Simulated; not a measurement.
# Rb2MoLiF6, r2SCAN: a self-consistent calculation at fixed positions

Program: an electronic-structure code (development build), plane waves with its own PAW datasets. The cell is a known structure type with other elements put in, then strained and with its atoms displaced. It was generated, and needn't be a real material.

## Input

Lengths are in Å, energies in eV and positions fractional. Keys for the starting density, mixing and convergence are left out.

```yaml
crystal:
  lattice:
    - [0.044191, 4.252459, 4.291144]
    - [4.313857, 0.009428, 4.325907]
    - [4.280335, 4.2537, 0.04295]
  atoms:
    - { symbol: Rb, position: [0.238341, 0.258055, 0.251309] }
    - { symbol: Rb, position: [0.741974, 0.762405, 0.74095] }
    - { symbol: Mo, position: [0.995552, 0.999188, 0.996059] }
    - { symbol: Li, position: [0.487957, 0.504586, 0.500588] }
    - { symbol: F, position: [0.781028, 0.229517, 0.239618] }
    - { symbol: F, position: [0.231917, 0.775912, 0.228747] }
    - { symbol: F, position: [0.232703, 0.796101, 0.73589] }
    - { symbol: F, position: [0.74694, 0.244184, 0.77327] }
    - { symbol: F, position: [0.235434, 0.235502, 0.767561] }
    - { symbol: F, position: [0.753555, 0.789621, 0.213962] }
kpoints:
  mp_grid: { grid: [4, 4, 4], shift: [0.0, 0.5, 0.0] }
magnetization:
  spin_polarized: false
scf:
  occupations: { method: fermi_dirac }
  lower_state_search: "off"
hamiltonian:
  pseudopotentials: { kind: paw }
  xc: r2scan
total_charge: 1
basis:
  ecutwfc: 500
```

## Result

- Free energy: -16604.0868 eV per cell, -1660.4087 eV per atom (its zero depends on the PAW datasets)
- Energy extrapolated to zero smearing: -16603.9023 eV per cell
- Valence electrons: 76
- k-points at the start of the run: 32
- Spin: not polarised

Electrons near each atom are the smooth valence density's integral over a sphere (radii in Å: Rb 1.40, Mo 1.40, Li 1.40, F 0.96). The spheres may overlap, only waves up to 11 Å⁻¹ are summed, and the values aren't ionic charges.

| Atom | Electrons |
|---|---|
| Rb 1 | 7.45 |
| Rb 2 | 7.44 |
| Mo 3 | 12.81 |
| Li 4 | 2.44 |
| F 5 | 6.71 |
| F 6 | 6.72 |
| F 7 | 6.73 |
| F 8 | 6.72 |
| F 9 | 6.71 |
| F 10 | 6.74 |

Long-wave Fourier components of the smooth valence density, as its integral over the cell times exp(-iG·r), in electrons:

| h k l | d, Å | Re | Im |
|---|---|---|---|
| 1 1 1 | 4.968 | 10.9 | 0.44 |
| 0 1 0 | 4.953 | 14.7 | -0.43 |
| 0 0 1 | 4.902 | 11.7 | 0.38 |
| 1 0 0 | 4.900 | 11.7 | 0.10 |
| 1 1 0 | 4.287 | 12.9 | -0.51 |
| 0 1 1 | 4.274 | 12.8 | -0.40 |
| 1 0 1 | 4.248 | 12.6 | 0.48 |
| 1 2 1 | 3.055 | 7.57 | 1.49 |
| 2 1 1 | 3.020 | 6.78 | -0.64 |
| 1 1 2 | 3.017 | 6.86 | 1.64 |
| 0 1 -1 | 3.015 | 7.28 | -0.59 |
| 1 -1 0 | 3.010 | 7.35 | 0.86 |
| 1 0 -1 | 3.000 | 7.00 | 2.85 |
| 2 2 1 | 2.597 | 3.39 | 0.36 |

This state isn't known to be the ground state.
